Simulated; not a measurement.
# As4Mg4Na3Rb, PBE: a self-consistent calculation at fixed positions

Program: an electronic-structure code (development build), plane waves with its own PAW datasets. The cell is a crystal's, with a point defect. It was generated, and needn't be a real material.

## Input

Lengths are in Å, energies in eV and positions fractional. Keys for the starting density, mixing and convergence are left out.

```yaml
crystal:
  lattice:
    - [4.725833, 0.07674, -7.699173]
    - [-0.004784, 4.657457, -0.050504]
    - [4.644704, -0.086308, 7.648914]
  atoms:
    - { symbol: As, position: [0.009309, 0.237916, 0.222386] }
    - { symbol: As, position: [0.489744, 0.272621, 0.719989] }
    - { symbol: As, position: [0.499189, 0.746607, 0.295762] }
    - { symbol: As, position: [0.98117, 0.757445, 0.755383] }
    - { symbol: Mg, position: [0.385665, 0.202232, 0.392816] }
    - { symbol: Mg, position: [0.864837, 0.270303, 0.879089] }
    - { symbol: Mg, position: [0.115568, 0.723197, 0.124224] }
    - { symbol: Mg, position: [0.634343, 0.751829, 0.624189] }
    - { symbol: Na, position: [0.310478, 0.247948, 0.929929] }
    - { symbol: Rb, position: [0.792575, 0.264447, 0.457397] }
    - { symbol: Na, position: [0.186898, 0.720774, 0.55757] }
    - { symbol: Na, position: [0.672349, 0.786107, 0.054791] }
kpoints:
  mp_grid: { grid: [3, 4, 3], shift: [0.5, 0.0, 0.0] }
magnetization:
  spin_polarized: false
scf:
  occupations: { method: fermi_dirac }
  lower_state_search: "off"
hamiltonian:
  pseudopotentials: { kind: paw }
  xc: pbe
basis:
  ecutwfc: 420
```

## Result

- Free energy: -34852.5217 eV per cell, -2904.3768 eV per atom (its zero depends on the PAW datasets)
- Energy extrapolated to zero smearing: -34852.5197 eV per cell
- Valence electrons: 136
- k-points at the start of the run: 19
- Spin: not polarised

Electrons near each atom are the smooth valence density's integral over a sphere (radii in Å: As 1.40, Mg 1.40, Na 1.40, Rb 1.40). The spheres may overlap, only waves up to 11 Å⁻¹ are summed, and the values aren't ionic charges.

| Atom | Electrons |
|---|---|
| As 1 | 13.98 |
| As 2 | 13.97 |
| As 3 | 14.05 |
| As 4 | 13.96 |
| Mg 5 | 8.89 |
| Mg 6 | 8.80 |
| Mg 7 | 8.78 |
| Mg 8 | 8.89 |
| Na 9 | 8.16 |
| Rb 10 | 7.51 |
| Na 11 | 8.18 |
| Na 12 | 8.16 |

Long-wave Fourier components of the smooth valence density, as its integral over the cell times exp(-iG·r), in electrons:

| h k l | d, Å | Re | Im |
|---|---|---|---|
| 1 0 0 | 8.035 | -1.90 | 0.93 |
| 0 0 1 | 7.959 | -4.20 | 2.76 |
| 1 0 -1 | 7.672 | 26.1 | 0.74 |
| 1 0 1 | 4.685 | 7.50 | 1.13 |
| 0 1 0 | 4.657 | -0.56 | 1.56 |
| 2 0 -1 | 4.510 | 5.51 | 3.93 |
| 1 0 -2 | 4.470 | -5.27 | 7.61 |
| 1 1 0 | 4.045 | -5.25 | 2.41 |
| 0 1 -1 | 4.042 | -1.11 | -0.17 |
| 1 1 -1 | 4.019 | 27.9 | -1.32 |
| 2 0 0 | 4.018 | 28.0 | -0.32 |
| 1 -1 0 | 4.013 | 2.13 | -0.61 |
| 0 1 1 | 3.997 | 1.92 | -7.74 |
| 0 0 2 | 3.980 | -21.2 | -2.34 |

This state isn't known to be the ground state.
